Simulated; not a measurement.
# Cs3SiF6, r2SCAN: a self-consistent calculation at fixed positions

Program: an electronic-structure code (development build), plane waves with its own PAW datasets. The cell is a known structure type with other elements put in, then strained and with its atoms displaced. It was generated, and needn't be a real material.

## Input

Lengths are in Å, energies in eV and positions fractional. Keys for the starting density, mixing and convergence are left out.

```yaml
crystal:
  lattice:
    - [0.010259, 4.632232, 4.623941]
    - [4.72185, 0.016556, 4.617643]
    - [4.791421, 4.695506, -0.053015]
  atoms:
    - { symbol: Cs, position: [0.73649, 0.754196, 0.754519] }
    - { symbol: Cs, position: [0.252029, 0.237159, 0.251732] }
    - { symbol: Cs, position: [0.985655, 0.015425, 0.009807] }
    - { symbol: Si, position: [0.505569, 0.496285, 0.484798] }
    - { symbol: F, position: [0.304347, 0.693303, 0.699109] }
    - { symbol: F, position: [0.705044, 0.276143, 0.666265] }
    - { symbol: F, position: [0.715308, 0.314381, 0.300896] }
    - { symbol: F, position: [0.282708, 0.708117, 0.28607] }
    - { symbol: F, position: [0.691843, 0.695549, 0.314264] }
    - { symbol: F, position: [0.283977, 0.265624, 0.733911] }
kpoints:
  mp_grid: { grid: [4, 4, 4], shift: [0.5, 0.0, 0.0] }
magnetization:
  spin_polarized: false
scf:
  occupations: { method: fermi_dirac }
  lower_state_search: "off"
hamiltonian:
  pseudopotentials: { kind: paw }
  xc: r2scan
basis:
  ecutwfc: 500
```

## Result

- Free energy: -22565.6940 eV per cell, -2256.5694 eV per atom (its zero depends on the PAW datasets)
- Energy extrapolated to zero smearing: -22565.6385 eV per cell
- Valence electrons: 73
- k-points at the start of the run: 32
- Spin: not polarised

Electrons near each atom are the smooth valence density's integral over a sphere (radii in Å: Cs 1.40, Si 1.40, F 0.96). The spheres may overlap, only waves up to 11 Å⁻¹ are summed, and the values aren't ionic charges.

| Atom | Electrons |
|---|---|
| Cs 1 | 6.68 |
| Cs 2 | 6.68 |
| Cs 3 | 6.75 |
| Si 4 | 4.88 |
| F 5 | 6.72 |
| F 6 | 6.78 |
| F 7 | 6.80 |
| F 8 | 6.72 |
| F 9 | 6.77 |
| F 10 | 6.71 |

Long-wave Fourier components of the smooth valence density, as its integral over the cell times exp(-iG·r), in electrons:

| h k l | d, Å | Re | Im |
|---|---|---|---|
| 0 0 1 | 5.480 | -8.35 | -0.73 |
| 1 1 1 | 5.398 | -10.2 | -1.62 |
| 1 0 0 | 5.382 | -7.45 | 0.24 |
| 0 1 0 | 5.374 | -6.19 | -0.99 |
| 0 1 1 | 4.751 | 12.1 | 1.62 |
| 1 0 1 | 4.655 | 12.1 | -3.58 |
| 1 1 0 | 4.647 | 11.2 | -2.84 |
| 1 1 2 | 3.353 | 7.43 | -3.69 |
| 1 0 -1 | 3.343 | 4.10 | -2.03 |
| 0 1 -1 | 3.305 | 3.84 | -1.96 |
| 1 2 1 | 3.301 | 4.43 | 2.46 |
| 1 -1 0 | 3.297 | 3.68 | 0.67 |
| 2 1 1 | 3.272 | 4.21 | -4.59 |
| 0 1 2 | 2.880 | 2.59 | -2.32 |

This state isn't known to be the ground state.
